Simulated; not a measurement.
# Si2Ni4, PBE: a self-consistent calculation at fixed positions

Program: an electronic-structure code (development build), plane waves with its own PAW datasets. The cell is a known structure type with other elements put in, then strained and with its atoms displaced. It was generated, and needn't be a real material.

## Input

Lengths are in Å, energies in eV and positions fractional. Keys for the starting density, mixing and convergence are left out.

```yaml
crystal:
  lattice:
    - [0.001415, 3.268747, 3.335067]
    - [3.11298, 0.129102, 3.207381]
    - [3.213597, 3.241678, 0.028485]
  atoms:
    - { symbol: Si, position: [0.987687, 0.98296, 0.993507] }
    - { symbol: Si, position: [0.236273, 0.256366, 0.223965] }
    - { symbol: Ni, position: [0.628973, 0.643924, 0.594946] }
    - { symbol: Ni, position: [0.112843, 0.643516, 0.621997] }
    - { symbol: Ni, position: [0.657383, 0.584384, 0.124143] }
    - { symbol: Ni, position: [0.642391, 0.126802, 0.607035] }
kpoints:
  mp_grid: { grid: [5, 5, 5], shift: [0.5, 0.5, 0.0] }
magnetization:
  spin_polarized: false
scf:
  occupations: { method: gaussian, width: 0.0101 }
  lower_state_search: "off"
hamiltonian:
  pseudopotentials: { kind: paw }
  xc: pbe
basis:
  ecutwfc: 420
```

## Result

- Free energy: -24629.5431 eV per cell, -4104.9239 eV per atom (its zero depends on the PAW datasets)
- Energy extrapolated to zero smearing: -24629.5430 eV per cell
- Valence electrons: 80
- k-points at the start of the run: 63
- Spin: not polarised

Electrons near each atom are the smooth valence density's integral over a sphere (radii in Å: Si 1.40, Ni 1.38). The spheres may overlap, only waves up to 11 Å⁻¹ are summed, and the values aren't ionic charges.

| Atom | Electrons |
|---|---|
| Si 1 | 3.49 |
| Si 2 | 3.47 |
| Ni 3 | 18.37 |
| Ni 4 | 18.45 |
| Ni 5 | 18.50 |
| Ni 6 | 18.61 |

Long-wave Fourier components of the smooth valence density, as its integral over the cell times exp(-iG·r), in electrons:

| h k l | d, Å | Re | Im |
|---|---|---|---|
| 1 1 1 | 3.758 | -20.0 | -18.9 |
| 1 0 0 | 3.753 | -14.6 | 23.7 |
| 0 0 1 | 3.715 | -22.1 | 15.9 |
| 0 1 0 | 3.561 | -19.1 | 18.6 |
| 1 1 0 | 3.253 | 0.95 | 0.24 |
| 1 0 1 | 3.187 | 3.81 | -0.32 |
| 0 1 1 | 3.160 | -5.42 | -0.40 |
| 2 1 1 | 2.334 | 0.40 | -3.79 |
| 1 0 -1 | 2.304 | 0.27 | -3.31 |
| 1 1 2 | 2.282 | 0.76 | -2.06 |
| 1 2 1 | 2.231 | -0.25 | 3.11 |
| 0 1 -1 | 2.222 | 0.16 | -6.42 |
| 1 -1 0 | 2.208 | -0.63 | -5.00 |
| 2 1 0 | 1.991 | 15.1 | 14.3 |

This state isn't known to be the ground state.
